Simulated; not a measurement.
# Li6Gd2Cr4, PBE +U: a self-consistent calculation at fixed positions

Program: an electronic-structure code (development build), plane waves with its own PAW datasets. The cell is a known structure type with other elements put in, at an estimated volume. It was generated, and needn't be a real material.

## Input

Lengths are in Å, energies in eV and positions fractional. Keys for the starting density, mixing and convergence are left out.

```yaml
crystal:
  lattice:
    - [4.14179411, 0.0, 0.0]
    - [-2.07089655, 3.58689984, 0.0]
    - [0.0, 0.0, 13.14240354]
  atoms:
    - { symbol: Li, position: [0.3333, 0.6667, 0.3215] }
    - { symbol: Li, position: [0.3333, 0.6667, 0.8215] }
    - { symbol: Li, position: [0.6667, 0.3333, 0.1785] }
    - { symbol: Li, position: [0.6667, 0.3333, 0.6785] }
    - { symbol: Li, position: [0.0, 0.0, 0.25] }
    - { symbol: Li, position: [0.0, 0.0, 0.75] }
    - { symbol: Gd, position: [0.0, 0.0, 0.0] }
    - { symbol: Gd, position: [0.0, 0.0, 0.5] }
    - { symbol: Cr, position: [0.3333, 0.6667, 0.12306] }
    - { symbol: Cr, position: [0.3333, 0.6667, 0.62306] }
    - { symbol: Cr, position: [0.6667, 0.3333, 0.37694] }
    - { symbol: Cr, position: [0.6667, 0.3333, 0.87694] }
kpoints:
  mp_grid: { grid: [5, 5, 2], shift: [0.0, 0.0, 0.0] }
magnetization:
  spin_polarized: true
scf:
  occupations: { method: fermi_dirac }
hamiltonian:
  pseudopotentials: { kind: paw }
  xc: pbe
  hubbard:
    projectors: all-electron-ortho-atomic
    sites:
      - { species: Cr, l: d, u_eff: 4.75 }
      - { species: Gd, l: f, u_eff: 7.16 }
basis:
  ecutwfc: 420
```

## Result

- Free energy: -33389.8850 eV per cell, -2782.4904 eV per atom (its zero depends on the PAW datasets)
- Energy extrapolated to zero smearing: -33389.8003 eV per cell
- Valence electrons: 110
- k-points at the start of the run: 26 (the crystal's symmetry wasn't imposed)
- Spin: collinear
- Total spin moment of the cell: about 0.0 μB

Electrons near each atom are the smooth valence density's integral over a sphere (radii in Å: Li 1.40, Gd 1.40, Cr 1.40). The spheres may overlap, only waves up to 11 Å⁻¹ are summed, and the values aren't ionic charges. The spin moments are the program's own, from other spheres that don't overlap.

| Atom | Electrons | Spin moment, μB |
|---|---|---|
| Li 1 | 3.08 | -0.02 |
| Li 2 | 3.08 | 0.02 |
| Li 3 | 3.08 | 0.02 |
| Li 4 | 3.08 | -0.02 |
| Li 5 | 2.93 | 0.00 |
| Li 6 | 2.93 | 0.00 |
| Gd 7 | 15.86 | -7.23 |
| Gd 8 | 15.86 | 7.23 |
| Cr 9 | 13.17 | 3.85 |
| Cr 10 | 13.17 | -3.85 |
| Cr 11 | 13.17 | -3.85 |
| Cr 12 | 13.17 | 3.85 |

Long-wave Fourier components of the smooth valence density, as its integral over the cell times exp(-iG·r), in electrons:

| h k l | d, Å | Re | Im |
|---|---|---|---|
| 0 0 2 | 6.571 | 20.8 | 0.00 |
| 0 1 0 | 3.587 | 2.95 | 0.00 |
| 1 0 0 | 3.587 | 2.95 | 0.00 |
| 1 -1 0 | 3.587 | 2.92 | 0.00 |
| 0 0 4 | 3.286 | -15.3 | 0.00 |
| 0 1 2 | 3.148 | 47.9 | 0.00 |
| 0 1 -2 | 3.148 | -8.72 | 0.00 |
| 1 0 2 | 3.148 | -8.72 | 0.00 |
| 1 0 -2 | 3.148 | 47.9 | 0.00 |
| 1 -1 2 | 3.148 | 47.9 | 0.00 |
| 1 -1 -2 | 3.148 | -8.71 | 0.00 |
| 0 1 4 | 2.423 | 43.5 | 0.00 |
| 0 1 -4 | 2.423 | 30.0 | 0.00 |
| 1 0 4 | 2.423 | 30.0 | 0.00 |

This state isn't known to be the ground state.
